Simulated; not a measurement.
# Sn2P2O6H2, PBE: a self-consistent calculation at fixed positions

Program: an electronic-structure code (development build), plane waves with its own PAW datasets. The cell is strained, with displaced atoms. It was generated, and needn't be a real material.

## Input

Lengths are in Å, energies in eV and positions fractional. Keys for the starting density, mixing and convergence are left out.

```yaml
crystal:
  lattice:
    - [4.499972, -0.108638, 3.66883]
    - [3.597156, -6.350959, -0.051076]
    - [2.498585, -0.003545, -3.87738]
  atoms:
    - { symbol: Sn, position: [0.762214, 0.266781, 0.850808] }
    - { symbol: Sn, position: [0.992876, 0.75329, 0.561551] }
    - { symbol: P, position: [0.383665, 0.284029, 0.239041] }
    - { symbol: P, position: [0.629286, 0.723674, 0.029808] }
    - { symbol: O, position: [0.59782, 0.164979, 0.169262] }
    - { symbol: O, position: [0.764227, 0.837447, 0.837268] }
    - { symbol: O, position: [0.134956, 0.43146, 0.006176] }
    - { symbol: O, position: [0.57718, 0.544816, 0.912479] }
    - { symbol: O, position: [0.428601, 0.387528, 0.486029] }
    - { symbol: O, position: [0.792198, 0.607558, 0.359359] }
    - { symbol: H, position: [0.236071, 0.151647, 0.34126] }
    - { symbol: H, position: [0.395318, 0.862311, 0.995876] }
kpoints:
  mp_grid: { grid: [4, 3, 4], shift: [0.5, 0.5, 0.5] }
magnetization:
  spin_polarized: false
scf:
  occupations: { method: fermi_dirac, width: 0.0163 }
  lower_state_search: "off"
hamiltonian:
  pseudopotentials: { kind: paw }
  xc: pbe
total_charge: 2
basis:
  ecutwfc: 420
```

## Result

- Free energy: -17005.2303 eV per cell, -1417.1025 eV per atom (its zero depends on the PAW datasets)
- Energy extrapolated to zero smearing: -17005.2269 eV per cell
- Valence electrons: 74
- k-points at the start of the run: 24
- Spin: not polarised

Electrons near each atom are the smooth valence density's integral over a sphere (radii in Å: Sn 1.40, P 1.39, O 0.95, H 0.66). The spheres may overlap, only waves up to 11 Å⁻¹ are summed, and the values aren't ionic charges.

| Atom | Electrons |
|---|---|
| Sn 1 | 12.19 |
| Sn 2 | 12.00 |
| P 3 | 9.69 |
| P 4 | 8.26 |
| O 5 | 6.15 |
| O 6 | 5.90 |
| O 7 | 5.83 |
| O 8 | 5.75 |
| O 9 | 5.76 |
| O 10 | 5.86 |
| H 11 | 0.64 |
| H 12 | 0.84 |

Long-wave Fourier components of the smooth valence density, as its integral over the cell times exp(-iG·r), in electrons:

| h k l | d, Å | Re | Im |
|---|---|---|---|
| 0 1 0 | 6.292 | -14.8 | -0.87 |
| 1 1 0 | 5.317 | -1.01 | 16.9 |
| 1 0 0 | 5.172 | -2.13 | 20.2 |
| 0 1 1 | 4.316 | -5.53 | -10.9 |
| 0 0 1 | 4.299 | 6.18 | 6.03 |
| 1 0 -1 | 3.801 | -0.01 | 1.08 |
| 1 2 0 | 3.453 | 0.58 | -9.31 |
| 1 1 1 | 3.408 | 2.37 | -0.90 |
| 1 -1 0 | 3.335 | 4.52 | -11.0 |
| 1 1 -1 | 3.281 | 0.86 | -19.8 |
| 1 -1 -1 | 3.226 | -3.95 | 17.7 |
| 0 2 0 | 3.146 | -15.8 | 3.44 |
| 0 2 1 | 3.104 | -6.13 | -5.23 |
| 0 1 -1 | 3.085 | 3.31 | -10.2 |

This state isn't known to be the ground state.
